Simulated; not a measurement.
# FeC2N2Se2, r2SCAN: a self-consistent calculation at fixed positions

Program: an electronic-structure code (development build), plane waves with its own PAW datasets. The cell is a known structure type with other elements put in, then strained and with its atoms displaced. It was generated, and needn't be a real material.

## Input

Lengths are in Å, energies in eV and positions fractional. Keys for the starting density, mixing and convergence are left out.

```yaml
crystal:
  lattice:
    - [0.005776, 3.933709, 0.001775]
    - [5.307465, -1.95865, -0.150694]
    - [1.766846, -0.000355, -6.193683]
  atoms:
    - { symbol: Fe, position: [0.004727, 5.7e-05, 0.997796] }
    - { symbol: C, position: [0.762578, 0.51599, 0.778046] }
    - { symbol: C, position: [0.238193, 0.478492, 0.224683] }
    - { symbol: "N", position: [0.850443, 0.720115, 0.823693] }
    - { symbol: "N", position: [0.147339, 0.282045, 0.174602] }
    - { symbol: Se, position: [0.585933, 0.215166, 0.738781] }
    - { symbol: Se, position: [0.401056, 0.775235, 0.266414] }
kpoints:
  mp_grid: { grid: [5, 4, 3], shift: [0.0, 0.5, 0.5] }
magnetization:
  spin_polarized: false
scf:
  occupations: { method: fermi_dirac }
  lower_state_search: "off"
hamiltonian:
  pseudopotentials: { kind: paw }
  xc: r2scan
basis:
  ecutwfc: 500
```

## Result

- Free energy: -16711.7572 eV per cell, -2387.3939 eV per atom (its zero depends on the PAW datasets)
- Energy extrapolated to zero smearing: -16711.7564 eV per cell
- Valence electrons: 66
- k-points at the start of the run: 30
- Spin: not polarised

Electrons near each atom are the smooth valence density's integral over a sphere (radii in Å: Fe 1.40, C 1.06, N 1.02, Se 1.40). The spheres may overlap, only waves up to 11 Å⁻¹ are summed, and the values aren't ionic charges.

| Atom | Electrons |
|---|---|
| Fe 1 | 15.42 |
| C 2 | 4.74 |
| C 3 | 4.87 |
| N 4 | 5.22 |
| N 5 | 5.29 |
| Se 6 | 15.46 |
| Se 7 | 15.48 |

Long-wave Fourier components of the smooth valence density, as its integral over the cell times exp(-iG·r), in electrons:

| h k l | d, Å | Re | Im |
|---|---|---|---|
| 0 0 1 | 6.141 | 17.3 | 0.24 |
| 0 1 0 | 5.066 | 11.1 | 0.06 |
| 0 1 1 | 4.657 | 29.4 | 0.53 |
| 1 0 0 | 3.671 | -2.69 | -1.19 |
| 1 -1 0 | 3.663 | 1.12 | -0.47 |
| 0 1 -1 | 3.433 | -5.60 | -1.35 |
| 1 0 1 | 3.313 | -6.92 | -0.46 |
| 1 -1 -1 | 3.310 | -10.4 | -0.90 |
| 0 0 2 | 3.071 | -18.3 | 1.05 |
| 0 1 2 | 3.067 | 3.25 | 0.33 |
| 1 0 -1 | 3.011 | 35.9 | 0.30 |
| 1 -1 1 | 3.004 | 39.0 | -0.27 |
| 0 2 1 | 2.638 | 20.7 | 0.58 |
| 1 1 1 | 2.587 | -9.52 | -1.19 |

This state isn't known to be the ground state.
